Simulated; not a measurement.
# LuC2Na, PBE: a self-consistent calculation at fixed positions

Program: an electronic-structure code (development build), plane waves with its own PAW datasets. The cell is a known structure type with other elements put in, then strained and with its atoms displaced. It was generated, and needn't be a real material.

## Input

Lengths are in Å, energies in eV and positions fractional. Keys for the starting density, mixing and convergence are left out.

```yaml
crystal:
  lattice:
    - [1.756164, 3.035174, -0.002921]
    - [-1.755674, 3.034891, -0.000477]
    - [-0.004294, -2.026667, 5.927632]
  atoms:
    - { symbol: Lu, position: [0.001623, 0.004788, 0.9985] }
    - { symbol: C, position: [0.256213, 0.265415, 0.771624] }
    - { symbol: C, position: [0.744567, 0.750669, 0.228549] }
    - { symbol: Na, position: [0.500178, 0.500212, 0.49745] }
kpoints:
  mp_grid: { grid: [6, 6, 3], shift: [0.5, 0.5, 0.5] }
magnetization:
  spin_polarized: false
scf:
  occupations: { method: fermi_dirac }
  lower_state_search: "off"
hamiltonian:
  pseudopotentials: { kind: paw }
  xc: pbe
basis:
  ecutwfc: 420
```

## Result

- Free energy: -16716.0187 eV per cell, -4179.0047 eV per atom (its zero depends on the PAW datasets)
- Energy extrapolated to zero smearing: -16715.9635 eV per cell
- Valence electrons: 42
- k-points at the start of the run: 54
- Spin: not polarised

Electrons near each atom are the smooth valence density's integral over a sphere (radii in Å: Lu 1.40, C 1.06, Na 1.40). The spheres may overlap, only waves up to 11 Å⁻¹ are summed, and the values aren't ionic charges.

| Atom | Electrons |
|---|---|
| Lu 1 | 23.09 |
| C 2 | 3.39 |
| C 3 | 3.39 |
| Na 4 | 8.43 |

Long-wave Fourier components of the smooth valence density, as its integral over the cell times exp(-iG·r), in electrons:

| h k l | d, Å | Re | Im |
|---|---|---|---|
| 0 0 1 | 5.926 | 15.1 | 0.08 |
| 0 1 0 | 2.996 | 10.3 | -0.50 |
| 1 0 0 | 2.996 | 10.3 | -0.17 |
| 1 1 -1 | 2.992 | 10.2 | -0.71 |
| 0 0 2 | 2.963 | 19.3 | 0.54 |
| 1 0 -1 | 2.878 | 19.0 | -0.43 |
| 0 1 -1 | 2.876 | 18.9 | -0.56 |
| 1 1 0 | 2.871 | 18.9 | -0.46 |
| 0 1 1 | 2.510 | 25.0 | -0.41 |
| 1 1 -2 | 2.508 | 24.9 | -1.30 |
| 1 0 1 | 2.507 | 25.0 | 0.07 |
| 1 0 -2 | 2.313 | 7.71 | -0.22 |
| 0 1 -2 | 2.310 | 7.72 | -0.47 |
| 1 1 1 | 2.307 | 7.74 | -0.48 |

This state isn't known to be the ground state.
